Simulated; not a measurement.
# O4F4H4Sb4, a composed functional: a self-consistent calculation at fixed positions

Program: an electronic-structure code (development build), plane waves with its own PAW datasets. The cell is a known structure type with other elements put in, then strained and with its atoms displaced. It was generated, and needn't be a real material.

## Input

Lengths are in Å, energies in eV and positions fractional. Keys for the starting density, mixing and convergence are left out.

```yaml
crystal:
  lattice:
    - [4.914173, 0.066408, -0.000194]
    - [0.079213, 5.787809, -0.049776]
    - [-0.000268, -0.057655, 6.943687]
  atoms:
    - { symbol: O, position: [0.56043, 0.080476, 0.114883] }
    - { symbol: O, position: [0.954433, 0.893282, 0.623592] }
    - { symbol: O, position: [0.03317, 0.41639, 0.872661] }
    - { symbol: O, position: [0.488092, 0.613832, 0.378239] }
    - { symbol: F, position: [0.414236, 0.091879, 0.613933] }
    - { symbol: F, position: [0.059661, 0.896972, 0.125885] }
    - { symbol: F, position: [0.877083, 0.379657, 0.397736] }
    - { symbol: F, position: [0.606305, 0.591509, 0.886668] }
    - { symbol: H, position: [0.345864, 0.033439, 0.133054] }
    - { symbol: H, position: [0.138619, 0.994426, 0.621682] }
    - { symbol: H, position: [0.864285, 0.507311, 0.860733] }
    - { symbol: H, position: [0.634, 0.510277, 0.356461] }
    - { symbol: Sb, position: [0.250531, 0.500655, 0.624911] }
    - { symbol: Sb, position: [0.283918, 0.502145, 0.124598] }
    - { symbol: Sb, position: [0.757192, 0.00422, 0.403199] }
    - { symbol: Sb, position: [0.75878, 0.986892, 0.88537] }
kpoints:
  mp_grid: { grid: [4, 3, 3], shift: [0.5, 0.0, 0.5] }
magnetization:
  spin_polarized: false
scf:
  occupations: { method: methfessel_paxton, width: 0.0124 }
  lower_state_search: "off"
hamiltonian:
  pseudopotentials: { kind: paw }
  xc: { exchange: { rpbe: 0.38, pbe: 0.62 }, correlation: pbesol }
basis:
  ecutwfc: 420
```

## Result

- Free energy: -31564.9054 eV per cell, -1972.8066 eV per atom (its zero depends on the PAW datasets)
- Energy extrapolated to zero smearing: -31564.9053 eV per cell
- Valence electrons: 116
- k-points at the start of the run: 18
- Spin: not polarised

Electrons near each atom are the smooth valence density's integral over a sphere (radii in Å: O 0.95, F 0.96, H 0.66, Sb 1.40). The spheres may overlap, only waves up to 11 Å⁻¹ are summed, and the values aren't ionic charges.

| Atom | Electrons |
|---|---|
| O 1 | 5.86 |
| O 2 | 5.92 |
| O 3 | 5.90 |
| O 4 | 5.94 |
| F 5 | 6.70 |
| F 6 | 6.68 |
| F 7 | 6.71 |
| F 8 | 6.71 |
| H 9 | 0.77 |
| H 10 | 0.82 |
| H 11 | 1.11 |
| H 12 | 1.21 |
| Sb 13 | 13.00 |
| Sb 14 | 13.00 |
| Sb 15 | 13.17 |
| Sb 16 | 13.24 |

Long-wave Fourier components of the smooth valence density, as its integral over the cell times exp(-iG·r), in electrons:

| h k l | d, Å | Re | Im |
|---|---|---|---|
| 0 0 1 | 6.943 | -1.44 | 1.47 |
| 0 1 0 | 5.786 | 0.47 | 1.89 |
| 1 0 0 | 4.913 | -1.24 | 4.89 |
| 0 1 -1 | 4.482 | -0.99 | 4.04 |
| 0 1 1 | 4.408 | -1.78 | 2.98 |
| 1 0 1 | 4.011 | -0.13 | 3.06 |
| 1 0 -1 | 4.010 | -1.02 | -3.78 |
| 1 1 0 | 3.796 | 3.19 | 32.8 |
| 1 -1 0 | 3.696 | 3.67 | 31.9 |
| 0 0 2 | 3.471 | 8.31 | -0.81 |
| 1 1 -1 | 3.346 | 0.59 | 11.9 |
| 1 1 1 | 3.316 | -1.77 | -8.48 |
| 1 -1 1 | 3.277 | 2.73 | 3.66 |
| 1 -1 -1 | 3.248 | 2.47 | -3.98 |

This state isn't known to be the ground state.
